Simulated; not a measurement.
# VO2Li, PBE with spin-orbit coupling: a self-consistent calculation at fixed positions

Program: an electronic-structure code (development build), plane waves with its own PAW datasets. The cell is strained, with displaced atoms. It was generated, and needn't be a real material.

## Input

Lengths are in Å, energies in eV and positions fractional. Keys for the starting density, mixing and convergence are left out.

```yaml
crystal:
  lattice:
    - [2.865588, 0.011433, -0.005764]
    - [-1.422893, 2.414823, 0.032972]
    - [-1.439498, 0.861434, 5.032153]
  atoms:
    - { symbol: V, position: [0.509355, 0.498152, 0.492312], spin: 2, spin_axis: [-0.27138, 0.1624, 0.94867] }
    - { symbol: O, position: [0.239181, 0.756814, 0.721132] }
    - { symbol: O, position: [0.747616, 0.270787, 0.259883] }
    - { symbol: Li, position: [0.987421, 0.00157, 0.995139] }
kpoints:
  mp_grid: { grid: [7, 7, 4], shift: [0.0, 0.5, 0.5] }
magnetization:
  noncollinear: true
  spin_orbit: true
scf:
  occupations: { method: fermi_dirac, width: 0.0153 }
hamiltonian:
  pseudopotentials: { kind: paw_fr }
  xc: pbe
basis:
  ecutwfc: 420
```

## Result

- Free energy: -4255.9097 eV per cell, -1063.9774 eV per atom (its zero depends on the PAW datasets)
- Energy extrapolated to zero smearing: -4255.9091 eV per cell
- Valence electrons: 28
- k-points at the start of the run: 196
- Spin: spinor wavefunctions
- Total spin moment of the cell: about (-0.3, 0.2, 1.2) μB

Electrons near each atom are the smooth valence density's integral over a sphere (radii in Å: V 1.40, O 0.95, Li 1.40). The spheres may overlap, only waves up to 11 Å⁻¹ are summed, and the values aren't ionic charges. The spin moments are the program's own, under a smooth weight round each atom that overlaps its neighbours', so an atom can show some of a neighbour's spin and they needn't add up to the total.

| Atom | Electrons | Spin moment (x, y, z), μB |
|---|---|---|
| V 1 | 13.16 | -0.29, 0.17, 1.00 |
| O 2 | 5.77 | -0.05, 0.03, 0.19 |
| O 3 | 5.77 | -0.05, 0.03, 0.18 |
| Li 4 | 3.36 | 0.00, 0.00, 0.01 |

Long-wave Fourier components of the smooth valence density, as its integral over the cell times exp(-iG·r), in electrons:

| h k l | d, Å | Re | Im |
|---|---|---|---|
| 0 0 1 | 5.018 | -9.65 | -0.53 |
| 0 0 2 | 2.509 | 1.29 | -0.11 |
| 1 0 0 | 2.445 | -5.17 | 0.56 |
| 1 -1 -1 | 2.431 | -4.24 | 1.00 |
| 0 1 0 | 2.380 | -5.56 | -0.07 |
| 1 0 -1 | 2.345 | 1.07 | -0.52 |
| 1 -1 0 | 2.325 | 1.12 | -1.27 |
| 0 1 1 | 2.320 | 1.17 | 0.64 |
| 1 0 1 | 2.076 | 13.8 | 0.74 |
| 1 -1 -2 | 2.073 | 13.6 | -0.89 |
| 0 1 -1 | 2.013 | 13.3 | -1.16 |
| 0 1 2 | 1.909 | -2.33 | -0.46 |
| 1 0 -2 | 1.903 | -2.68 | 0.78 |
| 1 -1 1 | 1.889 | -3.36 | 0.41 |

This state isn't known to be the ground state.
